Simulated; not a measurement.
# S2TlCo2, PBEsol with spin-orbit coupling: a self-consistent calculation at fixed positions

Program: an electronic-structure code (development build), plane waves with its own PAW datasets. The cell is strained, with displaced atoms. It was generated, and needn't be a real material.

## Input

Lengths are in Å, energies in eV and positions fractional. Keys for the starting density, mixing and convergence are left out.

```yaml
crystal:
  lattice:
    - [-0.001958, 3.673101, -0.013036]
    - [3.71117, -0.001958, -0.005908]
    - [1.864836, 1.858146, -6.366131]
  atoms:
    - { symbol: S, position: [0.330966, 0.352448, 0.308307] }
    - { symbol: S, position: [0.650163, 0.651106, 0.692725] }
    - { symbol: Tl, position: [0.974274, 0.016834, 0.991465] }
    - { symbol: Co, position: [0.779374, 0.259066, 0.485395], spin: 3, spin_axis: [0.2707, 0.26973, -0.9241] }
    - { symbol: Co, position: [0.281043, 0.732363, 0.486787], spin: 3, spin_axis: [0.2707, 0.26973, -0.9241] }
kpoints:
  mp_grid: { grid: [5, 5, 3], shift: [0.5, 0.0, 0.5] }
magnetization:
  noncollinear: true
  spin_orbit: true
scf:
  occupations: { method: fermi_dirac, width: 0.0211 }
hamiltonian:
  pseudopotentials: { kind: paw_fr }
  xc: pbesol
basis:
  ecutwfc: 420
```

## Result

- Free energy: -23288.5728 eV per cell, -4657.7146 eV per atom (its zero depends on the PAW datasets)
- Energy extrapolated to zero smearing: -23288.5707 eV per cell
- Valence electrons: 59
- k-points at the start of the run: 75
- Spin: spinor wavefunctions
- Total spin moment of the cell: about (1.6, 0.1, 0.0) μB

Electrons near each atom are the smooth valence density's integral over a sphere (radii in Å: S 1.32, Tl 1.40, Co 1.39). The spheres may overlap, only waves up to 11 Å⁻¹ are summed, and the values aren't ionic charges. The spin moments are the program's own, under a smooth weight round each atom that overlaps its neighbours', so an atom can show some of a neighbour's spin and they needn't add up to the total.

| Atom | Electrons | Spin moment (x, y, z), μB |
|---|---|---|
| S 1 | 5.80 | 0.07, 0.01, 0.00 |
| S 2 | 5.50 | 0.07, 0.01, 0.00 |
| Tl 3 | 11.19 | 0.01, 0.00, 0.00 |
| Co 4 | 17.32 | 0.65, 0.05, -0.01 |
| Co 5 | 17.28 | 0.78, 0.05, -0.01 |

Long-wave Fourier components of the smooth valence density, as the integral over the cell of the density times exp(-iG·r), in electrons:

| h k l | d, Å | Re | Im |
|---|---|---|---|
| 0 0 1 | 6.356 | -23.9 | -2.15 |
| 0 1 1 | 3.566 | 6.67 | -0.12 |
| 0 1 0 | 3.559 | 1.85 | -0.87 |
| 1 0 1 | 3.535 | 4.21 | 1.47 |
| 1 0 0 | 3.522 | 4.29 | 1.11 |
| 0 0 2 | 3.178 | 28.5 | 5.34 |
| 0 1 2 | 2.796 | 8.96 | -0.45 |
| 0 1 -1 | 2.788 | 12.7 | -1.16 |
| 1 0 2 | 2.785 | 10.1 | 1.91 |
| 1 0 -1 | 2.766 | 10.5 | 0.94 |
| 1 -1 0 | 2.612 | -13.1 | 6.86 |
| 1 1 1 | 2.609 | -13.4 | 2.58 |
| 1 1 2 | 2.420 | 26.2 | 1.05 |
| 1 -1 1 | 2.418 | 26.0 | -1.31 |

This state isn't known to be the ground state.
